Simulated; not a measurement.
# Ga2Al2Ca, ωPBEh: a self-consistent calculation at fixed positions

Program: an electronic-structure code (development build), plane waves with its own PAW datasets. The cell is a crystal's, with a point defect. It was generated, and needn't be a real material.

## Input

Lengths are in Å, energies in eV and positions fractional. Keys for the starting density, mixing and convergence are left out.

```yaml
crystal:
  lattice:
    - [-0.029285, 4.165764, 0.020221]
    - [4.313098, -0.029285, 0.003619]
    - [2.137248, 2.042207, -5.472458]
  atoms:
    - { symbol: Ga, position: [0.422313, 0.442795, 0.201999] }
    - { symbol: Ga, position: [0.566438, 0.586091, 0.832001] }
    - { symbol: Al, position: [0.982961, 0.025835, 0.963182] }
    - { symbol: Ca, position: [0.801797, 0.231922, 0.499063] }
    - { symbol: Al, position: [0.256517, 0.740996, 0.541233] }
kpoints:
  mp_grid: { grid: [3, 3, 2], shift: [0, 0, 0] }
magnetization:
  spin_polarized: false
scf:
  occupations: { method: gaussian, width: 0.0156 }
hamiltonian:
  pseudopotentials: { kind: paw }
  xc: wpbeh
basis:
  ecutwfc: 420
```

## Result

The hybrid ran on the mesh above. Its free energy and density were then corrected to a 5×5×4 mesh, by adding the change that a PBE run showed between the two meshes.

- Free energy: -10460.5033 eV per cell, -2092.1007 eV per atom (its zero depends on the PAW datasets)
- Valence electrons: 42
- k-points at the start of the run: 10
- Spin: not polarised

Electrons near each atom are the smooth valence density's integral over a sphere (radii in Å: Ga 1.40, Al 1.40, Ca 1.40). The spheres may overlap, only waves up to 11 Å⁻¹ are summed, and the values aren't ionic charges.

| Atom | Electrons |
|---|---|
| Ga 1 | 12.43 |
| Ga 2 | 12.51 |
| Al 3 | 1.74 |
| Ca 4 | 8.74 |
| Al 5 | 2.07 |

Long-wave Fourier components of the smooth valence density, as its integral over the cell times exp(-iG·r), in electrons:

| h k l | d, Å | Re | Im |
|---|---|---|---|
| 0 0 1 | 5.484 | 0.93 | -0.09 |
| 0 1 0 | 4.016 | -16.9 | -4.18 |
| 0 1 1 | 4.011 | -15.4 | 8.90 |
| 1 0 0 | 3.906 | -15.4 | 4.77 |
| 1 0 1 | 3.882 | -16.4 | -3.88 |
| 1 -1 0 | 3.017 | 13.0 | 4.85 |
| 1 1 1 | 2.976 | 11.9 | -1.47 |
| 0 1 -1 | 2.791 | 0.50 | 4.83 |
| 0 1 2 | 2.786 | 6.01 | -6.47 |
| 1 0 -1 | 2.761 | -0.71 | -4.53 |
| 0 0 2 | 2.742 | -5.82 | 2.52 |
| 1 0 2 | 2.735 | 6.64 | 3.93 |
| 1 -1 -1 | 2.650 | 11.4 | -0.56 |
| 1 -1 1 | 2.637 | 11.5 | -1.92 |

This state isn't known to be the ground state.
